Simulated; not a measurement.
# Sc6Sb2H, r2SCAN: a self-consistent calculation at fixed positions

Program: an electronic-structure code (development build), plane waves with its own PAW datasets. The cell is a known structure type with other elements put in, at an estimated volume. It was generated, and needn't be a real material.

## Input

Lengths are in Å, energies in eV and positions fractional. Keys for the starting density, mixing and convergence are left out.

```yaml
crystal:
  lattice:
    - [3.812748, 6.603869, 0.0]
    - [-3.812748, 6.603869, 0.0]
    - [0.0, 0.0, 3.956976]
  atoms:
    - { symbol: Sc, position: [0.234, 0.766, 0.0] }
    - { symbol: Sc, position: [0.766, 0.0, 0.0] }
    - { symbol: Sc, position: [0.0, 0.234, 0.0] }
    - { symbol: Sb, position: [0.3333, 0.3334, 0.0] }
    - { symbol: Sb, position: [0.6667, 0.6666, 0.0] }
    - { symbol: Sc, position: [0.605, 0.395, 0.5] }
    - { symbol: Sc, position: [0.395, 0.0, 0.5] }
    - { symbol: Sc, position: [0.0, 0.605, 0.5] }
    - { symbol: H, position: [0.0, 0.0, 0.5] }
kpoints:
  mp_grid: { grid: [3, 3, 5], shift: [0.0, 0.0, 0.0] }
magnetization:
  spin_polarized: false
scf:
  occupations: { method: fermi_dirac, width: 0.024 }
  lower_state_search: "off"
hamiltonian:
  pseudopotentials: { kind: paw }
  xc: r2scan
basis:
  ecutwfc: 500
```

## Result

- Free energy: -25861.4887 eV per cell, -2873.4987 eV per atom (its zero depends on the PAW datasets)
- Energy extrapolated to zero smearing: -25861.4741 eV per cell
- Valence electrons: 97
- k-points at the start of the run: 12
- Spin: not polarised

Electrons near each atom are the smooth valence density's integral over a sphere (radii in Å: Sc 1.40, Sb 1.40, H 0.66). The spheres may overlap, only waves up to 11 Å⁻¹ are summed, and the values aren't ionic charges.

| Atom | Electrons |
|---|---|
| Sc 1 | 9.45 |
| Sc 2 | 9.45 |
| Sc 3 | 9.45 |
| Sb 4 | 13.31 |
| Sb 5 | 13.31 |
| Sc 6 | 9.40 |
| Sc 7 | 9.40 |
| Sc 8 | 9.40 |
| H 9 | 0.52 |

Long-wave Fourier components of the smooth valence density, as its integral over the cell times exp(-iG·r), in electrons:

| h k l | d, Å | Re | Im |
|---|---|---|---|
| 0 1 0 | 6.604 | -6.40 | 0.00 |
| 1 0 0 | 6.604 | -6.39 | 0.00 |
| 1 1 0 | 6.604 | -6.39 | 0.00 |
| 0 0 1 | 3.957 | 20.9 | 0.00 |
| 1 2 0 | 3.813 | 6.06 | -3.03 |
| 1 -1 0 | 3.813 | 6.06 | -3.03 |
| 2 1 0 | 3.813 | 6.06 | 3.03 |
| 0 1 1 | 3.394 | 1.82 | 0.00 |
| 0 1 -1 | 3.394 | 1.82 | 0.00 |
| 1 0 1 | 3.394 | 1.83 | 0.00 |
| 1 0 -1 | 3.394 | 1.83 | 0.00 |
| 1 1 1 | 3.394 | 1.83 | 0.00 |
| 1 1 -1 | 3.394 | 1.83 | 0.00 |
| 0 2 0 | 3.302 | -5.36 | 0.00 |

This state isn't known to be the ground state.
